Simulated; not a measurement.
# S2CuScMn3Os3As3, PBEsol: a self-consistent calculation at fixed positions

Program: an electronic-structure code (development build), plane waves with its own PAW datasets. The cell is a stack of two films. It was generated, and needn't be a real material.

## Input

Lengths are in Å, energies in eV and positions fractional. Keys for the starting density, mixing and convergence are left out.

```yaml
crystal:
  lattice:
    - [3.737636, -0.129041, 0.006928]
    - [-0.217988, 6.299632, -0.193169]
    - [0.018386, -0.30346, 10.101994]
  atoms:
    - { symbol: S, position: [0.913957, 0.179295, 0.183717] }
    - { symbol: S, position: [0.381643, 0.65496, 0.25981] }
    - { symbol: Cu, position: [0.924298, 0.859827, 0.149356] }
    - { symbol: Sc, position: [0.420684, 0.445245, 0.069366] }
    - { symbol: Mn, position: [0.533366, 0.081056, 0.715934] }
    - { symbol: Mn, position: [0.513434, 0.187002, 0.400392] }
    - { symbol: Mn, position: [0.50303, 0.741823, 0.507813] }
    - { symbol: Os, position: [0.983633, 0.782146, 0.71243] }
    - { symbol: Os, position: [0.024111, 0.370156, 0.587425] }
    - { symbol: Os, position: [0.049307, 0.37878, 0.881673] }
    - { symbol: As, position: [0.493956, 0.477853, 0.750605] }
    - { symbol: As, position: [0.060605, 0.017651, 0.526188] }
    - { symbol: As, position: [0.090665, 0.014621, 0.927307] }
kpoints:
  mp_grid: { grid: [5, 3, 2], shift: [0.0, 0.5, 0.5] }
magnetization:
  spin_polarized: false
scf:
  occupations: { method: fermi_dirac }
  lower_state_search: "off"
hamiltonian:
  pseudopotentials: { kind: paw }
  xc: pbesol
basis:
  ecutwfc: 420
```

## Result

- Free energy: -70261.4467 eV per cell, -5404.7267 eV per atom (its zero depends on the PAW datasets)
- Energy extrapolated to zero smearing: -70261.0958 eV per cell
- Valence electrons: 180
- k-points at the start of the run: 15
- Spin: not polarised

Electrons near each atom are the smooth valence density's integral over a sphere (radii in Å: S 1.32, Cu 1.40, Sc 1.40, Mn 1.40, Os 1.40, As 1.40). The spheres may overlap, only waves up to 11 Å⁻¹ are summed, and the values aren't ionic charges.

| Atom | Electrons |
|---|---|
| S 1 | 5.44 |
| S 2 | 5.32 |
| Cu 3 | 18.69 |
| Sc 4 | 9.92 |
| Mn 5 | 14.48 |
| Mn 6 | 14.16 |
| Mn 7 | 14.26 |
| Os 8 | 14.82 |
| Os 9 | 14.88 |
| Os 10 | 15.24 |
| As 11 | 14.79 |
| As 12 | 14.66 |
| As 13 | 14.14 |

Long-wave Fourier components of the smooth valence density, as its integral over the cell times exp(-iG·r), in electrons:

| h k l | d, Å | Re | Im |
|---|---|---|---|
| 0 0 1 | 10.088 | -13.5 | 32.3 |
| 0 1 0 | 6.280 | 14.8 | -6.20 |
| 0 1 -1 | 5.482 | -16.5 | 10.0 |
| 0 1 1 | 5.192 | 2.09 | -9.69 |
| 0 0 2 | 5.044 | 0.73 | -18.5 |
| 0 1 -2 | 4.054 | -14.4 | -4.75 |
| 0 1 2 | 3.821 | 29.6 | -9.59 |
| 1 0 0 | 3.731 | 14.3 | -8.02 |
| 1 0 1 | 3.500 | 28.3 | 1.34 |
| 1 0 -1 | 3.499 | 13.3 | -5.69 |
| 0 0 3 | 3.363 | -22.4 | -9.85 |
| 1 -1 0 | 3.309 | 28.0 | -2.04 |
| 1 -1 1 | 3.175 | 19.2 | -11.0 |
| 0 2 0 | 3.140 | 8.33 | 17.8 |

This state isn't known to be the ground state.
